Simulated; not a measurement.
# NbF6Tl2, PBE: a self-consistent calculation at fixed positions

Program: an electronic-structure code (development build), plane waves with its own PAW datasets. The cell is a known structure type with other elements put in, then strained and with its atoms displaced. It was generated, and needn't be a real material.

## Input

Lengths are in Å, energies in eV and positions fractional. Keys for the starting density, mixing and convergence are left out.

```yaml
crystal:
  lattice:
    - [2.689719, 4.845687, -0.093719]
    - [-2.917574, 4.97724, -0.048858]
    - [-0.035474, -0.065093, 4.494369]
  atoms:
    - { symbol: Nb, position: [0.003138, 0.998039, 0.005042] }
    - { symbol: F, position: [0.162451, 0.688219, 0.204477] }
    - { symbol: F, position: [0.161333, 0.150467, 0.199669] }
    - { symbol: F, position: [0.68672, 0.161487, 0.203169] }
    - { symbol: F, position: [0.843137, 0.312721, 0.79814] }
    - { symbol: F, position: [0.308765, 0.852556, 0.810451] }
    - { symbol: F, position: [0.850215, 0.848765, 0.797696] }
    - { symbol: Tl, position: [0.328207, 0.336002, 0.668823] }
    - { symbol: Tl, position: [0.658759, 0.668982, 0.325732] }
kpoints:
  mp_grid: { grid: [4, 4, 4], shift: [0.5, 0.5, 0.5] }
magnetization:
  spin_polarized: false
scf:
  occupations: { method: fermi_dirac }
  lower_state_search: "off"
hamiltonian:
  pseudopotentials: { kind: paw }
  xc: pbe
basis:
  ecutwfc: 420
```

## Result

- Free energy: -32290.6189 eV per cell, -3587.8465 eV per atom (its zero depends on the PAW datasets)
- Energy extrapolated to zero smearing: -32290.5432 eV per cell
- Valence electrons: 81
- k-points at the start of the run: 32
- Spin: not polarised

Electrons near each atom are the smooth valence density's integral over a sphere (radii in Å: Nb 1.40, F 0.96, Tl 1.40). The spheres may overlap, only waves up to 11 Å⁻¹ are summed, and the values aren't ionic charges.

| Atom | Electrons |
|---|---|
| Nb 1 | 14.81 |
| F 2 | 6.86 |
| F 3 | 6.90 |
| F 4 | 6.86 |
| F 5 | 6.83 |
| F 6 | 6.91 |
| F 7 | 6.90 |
| Tl 8 | 11.21 |
| Tl 9 | 11.21 |

Long-wave Fourier components of the smooth valence density, as its integral over the cell times exp(-iG·r), in electrons:

| h k l | d, Å | Re | Im |
|---|---|---|---|
| 0 1 0 | 4.966 | 9.51 | -0.04 |
| 1 1 0 | 4.906 | 9.89 | -0.53 |
| 1 0 0 | 4.769 | 8.79 | -1.01 |
| 0 0 1 | 4.492 | 11.8 | -0.62 |
| 1 1 -1 | 3.363 | 18.0 | -0.08 |
| 0 1 1 | 3.332 | 18.0 | 0.27 |
| 0 1 -1 | 3.332 | 9.86 | 0.46 |
| 1 0 -1 | 3.318 | 10.1 | -1.35 |
| 1 1 1 | 3.265 | 9.68 | -1.44 |
| 1 0 1 | 3.224 | 16.2 | 0.64 |
| 1 2 0 | 2.884 | 9.69 | -0.07 |
| 1 -1 0 | 2.801 | 8.95 | -0.33 |
| 2 1 0 | 2.768 | 8.90 | 1.14 |
| 0 2 0 | 2.483 | -13.6 | 0.64 |

This state isn't known to be the ground state.
